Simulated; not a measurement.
# Ga4Ag3Cu, BLYP: a self-consistent calculation at fixed positions

Program: an electronic-structure code (development build), plane waves with its own PAW datasets. The cell is a crystal's, with a point defect. It was generated, and needn't be a real material.

## Input

Lengths are in Å, energies in eV and positions fractional. Keys for the starting density, mixing and convergence are left out.

```yaml
crystal:
  lattice:
    - [6.325173, -0.0547, 0.042876]
    - [-0.0547, 6.447333, -0.044251]
    - [0.021438, -0.022125, 3.104292]
  atoms:
    - { symbol: Ga, position: [0.251328, 0.297267, 0.434465] }
    - { symbol: Ga, position: [0.273676, 0.801623, 0.541964] }
    - { symbol: Ga, position: [0.748749, 0.264196, 0.592042] }
    - { symbol: Ga, position: [0.741924, 0.75697, 0.466725] }
    - { symbol: Ag, position: [0.95819, 0.01616, 0.082253] }
    - { symbol: Ag, position: [0.033764, 0.479089, 0.057158] }
    - { symbol: Cu, position: [0.500215, 0.027069, 0.010581] }
    - { symbol: Ag, position: [0.520765, 0.540861, 0.000802] }
kpoints:
  mp_grid: { grid: [3, 3, 6], shift: [0.5, 0.0, 0.5] }
magnetization:
  spin_polarized: false
scf:
  occupations: { method: fermi_dirac, width: 0.0119 }
  lower_state_search: "off"
hamiltonian:
  pseudopotentials: { kind: paw }
  xc: blyp
basis:
  ecutwfc: 420
```

## Result

- Free energy: -44619.5397 eV per cell, -5577.4425 eV per atom (its zero depends on the PAW datasets)
- Energy extrapolated to zero smearing: -44619.5393 eV per cell
- Valence electrons: 128
- k-points at the start of the run: 27
- Spin: not polarised

Electrons near each atom are the smooth valence density's integral over a sphere (radii in Å: Ga 1.40, Ag 1.40, Cu 1.40). The spheres may overlap, only waves up to 11 Å⁻¹ are summed, and the values aren't ionic charges.

| Atom | Electrons |
|---|---|
| Ga 1 | 12.39 |
| Ga 2 | 12.06 |
| Ga 3 | 12.20 |
| Ga 4 | 12.22 |
| Ag 5 | 18.25 |
| Ag 6 | 18.38 |
| Cu 7 | 18.57 |
| Ag 8 | 18.33 |

Long-wave Fourier components of the smooth valence density, as its integral over the cell times exp(-iG·r), in electrons:

| h k l | d, Å | Re | Im |
|---|---|---|---|
| 0 1 0 | 6.446 | 0.75 | -2.70 |
| 1 0 0 | 6.324 | -3.97 | 3.20 |
| 1 -1 0 | 4.553 | -1.35 | 11.2 |
| 1 1 0 | 4.476 | -2.88 | -1.90 |
| 0 2 0 | 3.223 | 17.4 | 2.77 |
| 2 0 0 | 3.162 | 13.9 | -0.45 |
| 0 0 1 | 3.104 | 16.8 | -10.2 |
| 1 -2 0 | 2.892 | -9.37 | -11.9 |
| 2 -1 0 | 2.858 | 3.27 | 16.4 |
| 1 2 0 | 2.852 | 10.7 | 9.38 |
| 2 1 0 | 2.820 | 1.69 | 13.3 |
| 0 1 -1 | 2.812 | 1.69 | -2.14 |
| 1 0 1 | 2.801 | -6.71 | -6.70 |
| 0 1 1 | 2.782 | 1.27 | -4.77 |

This state isn't known to be the ground state.
